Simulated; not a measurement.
# CuN2Ga2, revPBE with spin-orbit coupling: a self-consistent calculation at fixed positions

Program: an electronic-structure code (development build), plane waves with its own PAW datasets. The cell is a known structure type with other elements put in, at an estimated volume. It was generated, and needn't be a real material.

## Input

Lengths are in Å, energies in eV and positions fractional. Keys for the starting density, mixing and convergence are left out.

```yaml
crystal:
  lattice:
    - [3.67917627, 3.72900366, 0.0]
    - [3.67917627, -3.72900366, 0.0]
    - [0.0, 0.0, -3.56246279]
  atoms:
    - { symbol: Cu, position: [0.0, 0.0, 0.0], spin: 1, spin_axis: [0.0, 0.0, -1.0] }
    - { symbol: "N", position: [0.25, 0.75, 0.0] }
    - { symbol: "N", position: [0.75, 0.25, 0.0] }
    - { symbol: Ga, position: [0.226, 0.226, 0.5] }
    - { symbol: Ga, position: [0.774, 0.774, 0.5] }
kpoints:
  mp_grid: { grid: [4, 4, 5], shift: [0.5, 0.5, 0.0] }
magnetization:
  noncollinear: true
  spin_orbit: true
scf:
  occupations: { method: fermi_dirac }
hamiltonian:
  pseudopotentials: { kind: paw_fr }
  xc: revpbe
basis:
  ecutwfc: 420
```

## Result

- Free energy: -14966.0756 eV per cell, -2993.2151 eV per atom (its zero depends on the PAW datasets)
- Energy extrapolated to zero smearing: -14966.0364 eV per cell
- Valence electrons: 55
- k-points at the start of the run: 18
- Spin: spinor wavefunctions
- Total spin moment of the cell: about (0.0, 0.0, -2.7) μB

Electrons near each atom are the smooth valence density's integral over a sphere (radii in Å: Cu 1.40, N 1.02, Ga 1.40). The spheres may overlap, only waves up to 11 Å⁻¹ are summed, and the values aren't ionic charges. The spin moments are the program's own, under a smooth weight round each atom that overlaps its neighbours', so an atom can show some of a neighbour's spin and they needn't add up to the total.

| Atom | Electrons | Spin moment (x, y, z), μB |
|---|---|---|
| Cu 1 | 19.37 | 0.00, 0.00, -0.28 |
| N 2 | 4.39 | 0.00, 0.00, -1.09 |
| N 3 | 4.39 | 0.00, 0.00, -1.09 |
| Ga 4 | 11.59 | 0.00, 0.00, -0.01 |
| Ga 5 | 11.59 | 0.00, 0.00, -0.01 |

Long-wave Fourier components of the smooth valence density, as its integral over the cell times exp(-iG·r), in electrons:

| h k l | d, Å | Re | Im |
|---|---|---|---|
| 0 1 0 | 5.238 | 20.5 | 0.00 |
| 1 0 0 | 5.238 | 20.5 | 0.00 |
| 1 -1 0 | 3.729 | 28.0 | 0.00 |
| 1 1 0 | 3.679 | 4.56 | 0.00 |
| 0 0 1 | 3.562 | 3.61 | 0.00 |
| 0 1 1 | 2.946 | 11.6 | 0.00 |
| 0 1 -1 | 2.946 | 11.6 | 0.00 |
| 1 0 1 | 2.946 | 11.6 | 0.00 |
| 1 0 -1 | 2.946 | 11.6 | 0.00 |
| 0 2 0 | 2.619 | -8.18 | 0.00 |
| 2 0 0 | 2.619 | -8.18 | 0.00 |
| 1 -1 1 | 2.576 | -8.77 | 0.00 |
| 1 -1 -1 | 2.576 | -8.77 | 0.00 |
| 1 1 1 | 2.559 | 34.6 | 0.00 |

This state isn't known to be the ground state.
